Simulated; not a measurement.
# Sm2Si4Ru4, PBE: a self-consistent calculation at fixed positions

Program: an electronic-structure code (development build), plane waves with its own PAW datasets. The cell is strained, with displaced atoms. It was generated, and needn't be a real material.

## Input

Lengths are in Å, energies in eV and positions fractional. Keys for the starting density, mixing and convergence are left out.

```yaml
crystal:
  lattice:
    - [-2.079686, 6.259478, 4.842415]
    - [4.173863, 0.002259, 0.003331]
    - [2.084204, 2.085605, -4.839315]
  atoms:
    - { symbol: Sm, position: [0.015587, 0.037372, 0.036494] }
    - { symbol: Sm, position: [0.495474, 0.000917, 0.477249] }
    - { symbol: Si, position: [0.173457, 0.351025, 0.430914] }
    - { symbol: Si, position: [0.685279, 0.392436, 0.941399] }
    - { symbol: Si, position: [0.327378, 0.649672, 0.060083] }
    - { symbol: Si, position: [0.824647, 0.595904, 0.555699] }
    - { symbol: Ru, position: [0.3687, 0.262207, 0.872985] }
    - { symbol: Ru, position: [0.889248, 0.250532, 0.34896] }
    - { symbol: Ru, position: [0.116055, 0.780925, 0.603998] }
    - { symbol: Ru, position: [0.660423, 0.745289, 0.149739] }
kpoints:
  mp_grid: { grid: [3, 5, 4], shift: [0.5, 0.0, 0.0] }
magnetization:
  spin_polarized: false
scf:
  occupations: { method: fermi_dirac }
  lower_state_search: "off"
hamiltonian:
  pseudopotentials: { kind: paw }
  xc: pbe
basis:
  ecutwfc: 420
```

## Result

- Free energy: -42544.8666 eV per cell, -4254.4867 eV per atom (its zero depends on the PAW datasets)
- Energy extrapolated to zero smearing: -42544.1060 eV per cell
- Valence electrons: 112
- k-points at the start of the run: 31
- Spin: not polarised

Electrons near each atom are the smooth valence density's integral over a sphere (radii in Å: Sm 1.40, Si 1.40, Ru 1.40). The spheres may overlap, only waves up to 11 Å⁻¹ are summed, and the values aren't ionic charges.

| Atom | Electrons |
|---|---|
| Sm 1 | 13.81 |
| Sm 2 | 13.69 |
| Si 3 | 4.29 |
| Si 4 | 3.92 |
| Si 5 | 3.77 |
| Si 6 | 4.11 |
| Ru 7 | 15.37 |
| Ru 8 | 15.65 |
| Ru 9 | 15.55 |
| Ru 10 | 15.53 |

Long-wave Fourier components of the smooth valence density, as its integral over the cell times exp(-iG·r), in electrons:

| h k l | d, Å | Re | Im |
|---|---|---|---|
| 1 0 0 | 7.666 | 4.58 | -0.41 |
| 0 0 1 | 5.104 | -1.35 | -8.88 |
| 1 0 -1 | 4.842 | -28.4 | 5.06 |
| 0 1 0 | 3.835 | 16.8 | -2.86 |
| 2 0 0 | 3.833 | 14.0 | -0.33 |
| 1 0 1 | 3.831 | 18.6 | -2.61 |
| 1 -1 -1 | 3.831 | 13.8 | 3.21 |
| 0 1 1 | 3.666 | -2.21 | -8.02 |
| 1 -1 0 | 3.665 | 5.35 | -1.61 |
| 2 0 -1 | 3.514 | -5.15 | 3.19 |
| 1 1 0 | 3.235 | -1.30 | -4.14 |
| 2 -1 -1 | 3.229 | -7.51 | 4.58 |
| 1 1 1 | 2.953 | -18.0 | -0.14 |
| 2 -1 0 | 2.949 | -15.3 | 2.36 |

This state isn't known to be the ground state.
